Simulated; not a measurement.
# Hg4Lu4B2Co3Hf, a composed functional: a self-consistent calculation at fixed positions

Program: an electronic-structure code (development build), plane waves with its own PAW datasets. The cell is a stack of two films. It was generated, and needn't be a real material.

## Input

Lengths are in Å, energies in eV and positions fractional. Keys for the starting density, mixing and convergence are left out.

```yaml
crystal:
  lattice:
    - [5.084446, 0.133175, 0.086499]
    - [-0.088993, -3.267184, -0.009933]
    - [0.274491, 0.047168, 15.549893]
  atoms:
    - { symbol: Hg, position: [0.198998, 0.593939, 0.08233] }
    - { symbol: Hg, position: [0.670238, 0.588616, 0.269927] }
    - { symbol: Hg, position: [0.172765, 0.586427, 0.451066] }
    - { symbol: Hg, position: [0.688332, 0.580569, 0.620213] }
    - { symbol: Lu, position: [0.689379, 0.075729, 0.093078] }
    - { symbol: Lu, position: [0.189252, 0.027889, 0.269169] }
    - { symbol: Lu, position: [0.68063, 0.064107, 0.450202] }
    - { symbol: Lu, position: [0.19757, 0.068979, 0.633798] }
    - { symbol: B, position: [0.310638, 0.577519, 0.873169] }
    - { symbol: B, position: [0.779318, 0.465812, 0.94124] }
    - { symbol: Co, position: [0.544516, 0.100836, 0.917341] }
    - { symbol: Co, position: [0.304327, 0.030992, 0.793985] }
    - { symbol: Co, position: [0.055164, 0.053556, 0.912407] }
    - { symbol: Hf, position: [0.80869, 0.542594, 0.793726] }
kpoints:
  mp_grid: { grid: [4, 6, 2], shift: [0.0, 0.0, 0.5] }
magnetization:
  spin_polarized: false
scf:
  occupations: { method: fermi_dirac }
  lower_state_search: "off"
hamiltonian:
  pseudopotentials: { kind: paw }
  xc: { exchange: pbe, correlation: lda }
basis:
  ecutwfc: 420
```

## Result

- Free energy: -146483.7799 eV per cell, -10463.1271 eV per atom (its zero depends on the PAW datasets)
- Energy extrapolated to zero smearing: -146483.6073 eV per cell
- Valence electrons: 263
- k-points at the start of the run: 24
- Spin: not polarised

Electrons near each atom are the smooth valence density's integral over a sphere (radii in Å: Hg 1.40, Lu 1.40, B 1.15, Co 1.39, Hf 1.40). The spheres may overlap, only waves up to 11 Å⁻¹ are summed, and the values aren't ionic charges.

| Atom | Electrons |
|---|---|
| Hg 1 | 18.73 |
| Hg 2 | 18.81 |
| Hg 3 | 18.78 |
| Hg 4 | 18.86 |
| Lu 5 | 22.94 |
| Lu 6 | 22.90 |
| Lu 7 | 22.91 |
| Lu 8 | 23.00 |
| B 9 | 2.99 |
| B 10 | 3.30 |
| Co 11 | 17.49 |
| Co 12 | 17.20 |
| Co 13 | 17.18 |
| Hf 14 | 23.98 |

Long-wave Fourier components of the smooth valence density, as its integral over the cell times exp(-iG·r), in electrons:

| h k l | d, Å | Re | Im |
|---|---|---|---|
| 0 0 1 | 15.543 | 4.58 | 12.2 |
| 0 0 2 | 7.771 | -6.43 | 9.50 |
| 0 0 3 | 5.181 | -13.7 | 1.11 |
| 1 0 0 | 5.077 | -1.25 | 4.15 |
| 1 0 1 | 4.875 | -1.53 | 8.36 |
| 1 0 -1 | 4.777 | -0.10 | -2.82 |
| 1 0 2 | 4.319 | -8.64 | 9.98 |
| 1 0 -2 | 4.185 | -2.14 | 5.51 |
| 0 0 4 | 3.886 | -14.5 | -13.2 |
| 1 0 3 | 3.690 | 17.3 | -14.1 |
| 1 0 -3 | 3.565 | -14.9 | -15.8 |
| 0 1 0 | 3.264 | 36.1 | -7.41 |
| 0 1 -1 | 3.197 | 4.16 | -8.92 |
| 0 1 1 | 3.191 | 19.5 | -11.4 |

This state isn't known to be the ground state.
